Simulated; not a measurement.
# Mn4As4Zn2, PBE: a self-consistent calculation at fixed positions

Program: an electronic-structure code (development build), plane waves with its own PAW datasets. The cell is strained, with displaced atoms. It was generated, and needn't be a real material.

## Input

Lengths are in Å, energies in eV and positions fractional. Keys for the starting density, mixing and convergence are left out.

```yaml
crystal:
  lattice:
    - [6.223187, 3.572174, 0.013406]
    - [-2.085479, 3.591371, -0.001223]
    - [0.011728, 0.004506, 6.629975]
  atoms:
    - { symbol: Mn, position: [0.185991, 0.516612, 0.378193] }
    - { symbol: Mn, position: [0.674164, 0.989595, 0.388219] }
    - { symbol: Mn, position: [0.326454, 0.001685, 0.611072] }
    - { symbol: Mn, position: [0.828512, 0.480109, 0.632104] }
    - { symbol: As, position: [0.17197, 0.467764, 0.739963] }
    - { symbol: As, position: [0.652875, 0.980931, 0.798446] }
    - { symbol: As, position: [0.32454, 0.972349, 0.236117] }
    - { symbol: As, position: [0.852866, 0.47284, 0.209161] }
    - { symbol: Zn, position: [0.016602, 0.006853, 0.012912] }
    - { symbol: Zn, position: [0.492762, 0.483947, 0.987942] }
kpoints:
  mp_grid: { grid: [3, 4, 3], shift: [0.0, 0.0, 0.5] }
magnetization:
  spin_polarized: false
scf:
  occupations: { method: fermi_dirac }
  lower_state_search: "off"
hamiltonian:
  pseudopotentials: { kind: paw }
  xc: pbe
basis:
  ecutwfc: 420
```

## Result

- Free energy: -41652.3356 eV per cell, -4165.2336 eV per atom (its zero depends on the PAW datasets)
- Energy extrapolated to zero smearing: -41652.0082 eV per cell
- Valence electrons: 144
- k-points at the start of the run: 19
- Spin: not polarised

Electrons near each atom are the smooth valence density's integral over a sphere (radii in Å: Mn 1.40, As 1.40, Zn 1.40). The spheres may overlap, only waves up to 11 Å⁻¹ are summed, and the values aren't ionic charges.

| Atom | Electrons |
|---|---|
| Mn 1 | 14.44 |
| Mn 2 | 14.07 |
| Mn 3 | 14.38 |
| Mn 4 | 14.12 |
| As 5 | 14.17 |
| As 6 | 14.01 |
| As 7 | 14.16 |
| As 8 | 13.96 |
| Zn 9 | 10.99 |
| Zn 10 | 10.97 |

Long-wave Fourier components of the smooth valence density, as its integral over the cell times exp(-iG·r), in electrons:

| h k l | d, Å | Re | Im |
|---|---|---|---|
| 1 0 0 | 7.175 | -0.15 | -4.37 |
| 0 0 1 | 6.630 | -10.6 | 0.36 |
| 1 0 1 | 4.879 | -1.98 | 1.53 |
| 1 0 -1 | 4.861 | 2.28 | 8.05 |
| 0 1 0 | 4.153 | 0.32 | -1.92 |
| 1 -1 0 | 3.602 | -26.9 | 3.87 |
| 2 0 0 | 3.588 | -29.0 | 0.25 |
| 1 1 0 | 3.587 | -23.5 | -3.72 |
| 0 1 -1 | 3.520 | -2.92 | 1.12 |
| 0 1 1 | 3.519 | 4.11 | -4.01 |
| 0 0 2 | 3.315 | -18.3 | -2.39 |
| 1 -1 1 | 3.168 | 19.8 | 2.13 |
| 1 -1 -1 | 3.162 | 36.8 | -7.00 |
| 2 0 1 | 3.160 | 46.3 | -0.10 |

This state isn't known to be the ground state.
